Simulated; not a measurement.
# Ba2Zn2F8, PBE: a self-consistent calculation at fixed positions

Program: an electronic-structure code (development build), plane waves with its own PAW datasets. The cell is a slab in vacuum. It was generated, and needn't be a real material.

## Input

Lengths are in Å, energies in eV and positions fractional. Keys for the starting density, mixing and convergence are left out.

```yaml
crystal:
  lattice:
    - [5.872143, 0.0, 0.0]
    - [-0.033543, 4.224474, 0.0]
    - [0.0, 0.0, 23.43376483]
  atoms:
    - { symbol: Ba, position: [0.538505, 0.063029, 0.39987216] }
    - { symbol: Ba, position: [0.03669, 0.568352, 0.52811353] }
    - { symbol: Zn, position: [0.007779, 0.552552, 0.3640317] }
    - { symbol: Zn, position: [0.508995, 0.079493, 0.5668984] }
    - { symbol: F, position: [0.808679, 0.571814, 0.43586243] }
    - { symbol: F, position: [0.306247, 0.066048, 0.50063088] }
    - { symbol: F, position: [0.273745, 0.551689, 0.41126877] }
    - { symbol: F, position: [0.766852, 0.067943, 0.51905599] }
    - { symbol: F, position: [0.678394, 0.118778, 0.64198876] }
    - { symbol: F, position: [0.181708, 0.076157, 0.60052707] }
    - { symbol: F, position: [0.968562, 0.067317, 0.35801124] }
    - { symbol: F, position: [0.494879, 0.572708, 0.57925022] }
kpoints:
  mp_grid: { grid: [3, 4, 1], shift: [0.5, 0.5, 0.0] }
magnetization:
  spin_polarized: false
scf:
  occupations: { method: fermi_dirac }
hamiltonian:
  pseudopotentials: { kind: paw }
  xc: pbe
basis:
  ecutwfc: 420
efield:
  axis: 3
  dipole_correction: true
  amplitude: 0.139
```

## Result

- Free energy: -25012.5999 eV per cell, -2084.3833 eV per atom (its zero depends on the PAW datasets)
- Energy extrapolated to zero smearing: -25012.4697 eV per cell
- Valence electrons: 100
- k-points at the start of the run: 6
- Spin: not polarised

Electrons near each atom are the smooth valence density's integral over a sphere (radii in Å: Ba 1.40, Zn 1.40, F 0.96). The spheres may overlap, only waves up to 11 Å⁻¹ are summed, and the values aren't ionic charges.

| Atom | Electrons |
|---|---|
| Ba 1 | 7.32 |
| Ba 2 | 7.34 |
| Zn 3 | 11.37 |
| Zn 4 | 11.67 |
| F 5 | 6.71 |
| F 6 | 6.72 |
| F 7 | 6.72 |
| F 8 | 6.73 |
| F 9 | 6.48 |
| F 10 | 6.62 |
| F 11 | 6.67 |
| F 12 | 6.65 |

Long-wave Fourier components of the smooth valence density, as its integral over the cell times exp(-iG·r), in electrons:

| h k l | d, Å | Re | Im |
|---|---|---|---|
| 0 0 1 | 23.434 | -82.9 | -6.10 |
| 0 0 2 | 11.717 | 41.8 | 5.34 |
| 0 0 3 | 7.811 | 0.34 | 3.42 |
| 1 0 0 | 5.872 | -0.16 | 1.14 |
| 0 0 4 | 5.858 | -23.6 | -14.9 |
| 1 0 1 | 5.696 | 1.85 | -16.2 |
| 1 0 -1 | 5.696 | 3.95 | 16.5 |
| 1 0 2 | 5.250 | -7.83 | 19.9 |
| 1 0 -2 | 5.250 | -8.50 | -24.6 |
| 1 0 3 | 4.694 | 11.9 | -12.5 |
| 1 0 -3 | 4.694 | 7.59 | 18.0 |
| 0 0 5 | 4.687 | 23.0 | 21.9 |
| 0 1 0 | 4.224 | 9.42 | -8.59 |
| 0 1 1 | 4.157 | -1.32 | 18.9 |

This state isn't known to be the ground state.
